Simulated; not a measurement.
# S6P2Tl2Se, r2SCAN: a self-consistent calculation at fixed positions

Program: an electronic-structure code (development build), plane waves with its own PAW datasets. The cell is a crystal's, with a point defect. It was generated, and needn't be a real material.

## Input

Lengths are in Å, energies in eV and positions fractional. Keys for the starting density, mixing and convergence are left out.

```yaml
crystal:
  lattice:
    - [0.025698, 6.940253, -0.161157]
    - [4.116264, -3.560785, 4.792109]
    - [4.136915, 3.590361, -4.787671]
  atoms:
    - { symbol: S, position: [0.494406, 0.296304, 0.305683] }
    - { symbol: S, position: [0.492989, 0.694638, 0.677078] }
    - { symbol: P, position: [0.356375, 0.354251, 0.664047] }
    - { symbol: P, position: [0.670999, 0.69157, 0.346954] }
    - { symbol: Tl, position: [0.014389, 0.744881, 0.741246] }
    - { symbol: Tl, position: [0.000996, 0.252404, 0.25838] }
    - { symbol: S, position: [0.477608, 0.223275, 0.774634] }
    - { symbol: S, position: [0.959217, 0.211744, 0.78151] }
    - { symbol: S, position: [0.51451, 0.782436, 0.23169] }
    - { symbol: S, position: [0.024064, 0.790215, 0.211335] }
    - { symbol: Se, position: [0.487751, 0.944723, 0.986363] }
kpoints:
  mp_grid: { grid: [4, 3, 3], shift: [0.0, 0.5, 0.5] }
magnetization:
  spin_polarized: false
scf:
  occupations: { method: gaussian, width: 0.0201 }
  lower_state_search: "off"
hamiltonian:
  pseudopotentials: { kind: paw }
  xc: r2scan
basis:
  ecutwfc: 500
```

## Result

- Free energy: -35348.5192 eV per cell, -3213.5017 eV per atom (its zero depends on the PAW datasets)
- Energy extrapolated to zero smearing: -35348.5184 eV per cell
- Valence electrons: 88
- k-points at the start of the run: 19
- Spin: not polarised

Electrons near each atom are the smooth valence density's integral over a sphere (radii in Å: S 1.32, P 1.39, Tl 1.40, Se 1.40). The spheres may overlap, only waves up to 11 Å⁻¹ are summed, and the values aren't ionic charges.

| Atom | Electrons |
|---|---|
| S 1 | 5.27 |
| S 2 | 5.67 |
| P 3 | 5.06 |
| P 4 | 5.36 |
| Tl 5 | 11.10 |
| Tl 6 | 11.11 |
| S 7 | 5.33 |
| S 8 | 5.26 |
| S 9 | 5.37 |
| S 10 | 5.55 |
| Se 11 | 14.97 |

Long-wave Fourier components of the smooth valence density, as its integral over the cell times exp(-iG·r), in electrons:

| h k l | d, Å | Re | Im |
|---|---|---|---|
| 0 1 0 | 6.209 | 10.5 | 5.13 |
| 0 0 1 | 6.201 | 8.67 | 1.11 |
| 1 -1 1 | 5.708 | -5.44 | 0.17 |
| 1 0 0 | 5.465 | -6.32 | -1.81 |
| 1 0 1 | 5.329 | -3.43 | -2.57 |
| 1 -1 0 | 5.290 | -5.21 | 4.16 |
| 0 1 -1 | 4.706 | 21.8 | 3.85 |
| 0 1 1 | 4.127 | 8.85 | 3.64 |
| 1 -1 2 | 3.588 | -12.5 | 1.37 |
| 1 -2 1 | 3.580 | -12.4 | 5.62 |
| 1 1 0 | 3.469 | -9.43 | -4.20 |
| 2 -1 1 | 3.467 | 24.7 | -3.69 |
| 1 0 -1 | 3.455 | -11.5 | 0.21 |
| 1 0 2 | 3.353 | -24.4 | -1.96 |

This state isn't known to be the ground state.
